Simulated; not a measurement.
# Rb2I2O6, r2SCAN with spin-orbit coupling: a self-consistent calculation at fixed positions

Program: an electronic-structure code (development build), plane waves with its own PAW datasets. The cell is strained, with displaced atoms. It was generated, and needn't be a real material.

## Input

Lengths are in Å, energies in eV and positions fractional. Keys for the starting density, mixing and convergence are left out.

```yaml
crystal:
  lattice:
    - [4.528312, -0.016389, -4.571455]
    - [-0.019676, 4.536976, -0.003287]
    - [4.495099, -0.022963, 4.538242]
  atoms:
    - { symbol: Rb, position: [0.007258, 0.021998, 0.996283] }
    - { symbol: Rb, position: [0.495445, 0.007707, 0.496785] }
    - { symbol: I, position: [0.992594, 0.492659, 0.49539] }
    - { symbol: I, position: [0.485315, 0.499944, 0.000291] }
    - { symbol: O, position: [0.25482, 0.515549, 0.259607] }
    - { symbol: O, position: [0.760848, 0.494621, 0.741014] }
    - { symbol: O, position: [0.257019, 0.496632, 0.748729] }
    - { symbol: O, position: [0.758082, 0.496672, 0.251225] }
    - { symbol: O, position: [0.996694, 0.010633, 0.489564] }
    - { symbol: O, position: [0.510767, 0.021866, 0.999602] }
kpoints:
  mp_grid: { grid: [3, 4, 3], shift: [0.5, 0.0, 0.0] }
magnetization:
  noncollinear: true
  spin_orbit: true
scf:
  occupations: { method: cold, width: 0.0199 }
hamiltonian:
  pseudopotentials: { kind: paw_fr }
  xc: r2scan
basis:
  ecutwfc: 500
```

## Result

- Free energy: -24980.7369 eV per cell, -2498.0737 eV per atom (its zero depends on the PAW datasets)
- Energy extrapolated to zero smearing: -24980.7369 eV per cell
- Valence electrons: 88
- k-points at the start of the run: 19
- Spin: spinor wavefunctions, with every site's spin moment under 0.01 μB

Electrons near each atom are the smooth valence density's integral over a sphere (radii in Å: Rb 1.40, I 1.40, O 0.95). The spheres may overlap, only waves up to 11 Å⁻¹ are summed, and the values aren't ionic charges.

| Atom | Electrons |
|---|---|
| Rb 1 | 7.46 |
| Rb 2 | 7.46 |
| I 3 | 14.72 |
| I 4 | 14.68 |
| O 5 | 5.50 |
| O 6 | 5.49 |
| O 7 | 5.51 |
| O 8 | 5.50 |
| O 9 | 5.51 |
| O 10 | 5.50 |

Long-wave Fourier components of the smooth valence density, as the integral over the cell of the density times exp(-iG·r), in electrons:

| h k l | d, Å | Re | Im |
|---|---|---|---|
| 1 0 0 | 6.434 | 0.31 | -0.68 |
| 0 0 1 | 6.387 | -0.75 | -0.78 |
| 1 0 -1 | 4.555 | -23.8 | -1.17 |
| 0 1 0 | 4.537 | -23.9 | -2.72 |
| 1 0 1 | 4.511 | -23.7 | -2.01 |
| 1 -1 0 | 3.717 | -0.93 | 1.22 |
| 0 1 -1 | 3.711 | -0.09 | -0.34 |
| 1 1 0 | 3.699 | 0.47 | -0.10 |
| 0 1 1 | 3.686 | 1.18 | -0.30 |
| 2 0 0 | 3.217 | 20.1 | 4.09 |
| 1 1 -1 | 3.217 | 20.3 | 2.51 |
| 1 -1 1 | 3.213 | 20.3 | 1.61 |
| 1 -1 -1 | 3.212 | 20.3 | 0.34 |
| 0 0 2 | 3.194 | 20.2 | 1.61 |

This state isn't known to be the ground state.
